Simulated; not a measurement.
# Co4Ga4Er4, a composed functional: a self-consistent calculation at fixed positions

Program: an electronic-structure code (development build), plane waves with its own PAW datasets. The cell is strained, with displaced atoms. It was generated, and needn't be a real material.

## Input

Lengths are in Å, energies in eV and positions fractional. Keys for the starting density, mixing and convergence are left out.

```yaml
crystal:
  lattice:
    - [6.954233, -0.027628, -0.075421]
    - [-0.017235, 4.439198, -0.042154]
    - [-0.075496, -0.06764, 6.995103]
  atoms:
    - { symbol: Co, position: [0.805042, 0.250693, 0.577728] }
    - { symbol: Co, position: [0.692961, 0.778042, 0.080537] }
    - { symbol: Co, position: [0.288495, 0.25289, 0.880526] }
    - { symbol: Co, position: [0.2197, 0.782912, 0.350617] }
    - { symbol: Ga, position: [0.179354, 0.283842, 0.55954] }
    - { symbol: Ga, position: [0.356161, 0.789146, 0.092715] }
    - { symbol: Ga, position: [0.673433, 0.234049, 0.94893] }
    - { symbol: Ga, position: [0.836729, 0.688089, 0.421372] }
    - { symbol: Er, position: [0.056914, 0.295101, 0.169187] }
    - { symbol: Er, position: [0.490319, 0.769958, 0.68186] }
    - { symbol: Er, position: [0.509396, 0.232912, 0.329251] }
    - { symbol: Er, position: [0.017381, 0.729078, 0.790585] }
kpoints:
  mp_grid: { grid: [3, 4, 3], shift: [0.0, 0.5, 0.5] }
magnetization:
  spin_polarized: false
scf:
  occupations: { method: fermi_dirac, width: 0.0165 }
  lower_state_search: "off"
hamiltonian:
  pseudopotentials: { kind: paw }
  xc: { exchange: pbe, correlation: none }
basis:
  ecutwfc: 420
```

## Result

- Free energy: -83242.8906 eV per cell, -6936.9075 eV per atom (its zero depends on the PAW datasets)
- Energy extrapolated to zero smearing: -83242.8271 eV per cell
- Valence electrons: 208
- k-points at the start of the run: 18
- Spin: not polarised

Electrons near each atom are the smooth valence density's integral over a sphere (radii in Å: Co 1.39, Ga 1.40, Er 1.40). The spheres may overlap, only waves up to 11 Å⁻¹ are summed, and the values aren't ionic charges.

| Atom | Electrons |
|---|---|
| Co 1 | 16.67 |
| Co 2 | 16.75 |
| Co 3 | 16.71 |
| Co 4 | 16.97 |
| Ga 5 | 12.36 |
| Ga 6 | 12.65 |
| Ga 7 | 12.24 |
| Ga 8 | 12.27 |
| Er 9 | 20.15 |
| Er 10 | 20.08 |
| Er 11 | 20.17 |
| Er 12 | 20.07 |

Long-wave Fourier components of the smooth valence density, as its integral over the cell times exp(-iG·r), in electrons:

| h k l | d, Å | Re | Im |
|---|---|---|---|
| 0 0 1 | 6.993 | -1.31 | -3.89 |
| 1 0 0 | 6.953 | -3.91 | -9.82 |
| 1 0 -1 | 4.985 | -1.09 | -6.26 |
| 1 0 1 | 4.878 | -7.60 | 0.67 |
| 0 1 0 | 4.439 | -0.56 | -0.89 |
| 0 1 -1 | 3.780 | 12.9 | 4.68 |
| 1 -1 0 | 3.755 | -13.5 | 2.11 |
| 1 1 0 | 3.727 | -17.5 | -3.93 |
| 0 1 1 | 3.715 | -4.12 | 1.69 |
| 0 0 2 | 3.497 | -5.45 | -2.31 |
| 2 0 0 | 3.476 | -5.14 | -10.2 |
| 1 1 -1 | 3.328 | -9.86 | 0.29 |
| 1 -1 1 | 3.315 | 9.23 | 13.4 |
| 1 -1 -1 | 3.302 | 14.6 | 4.32 |

This state isn't known to be the ground state.
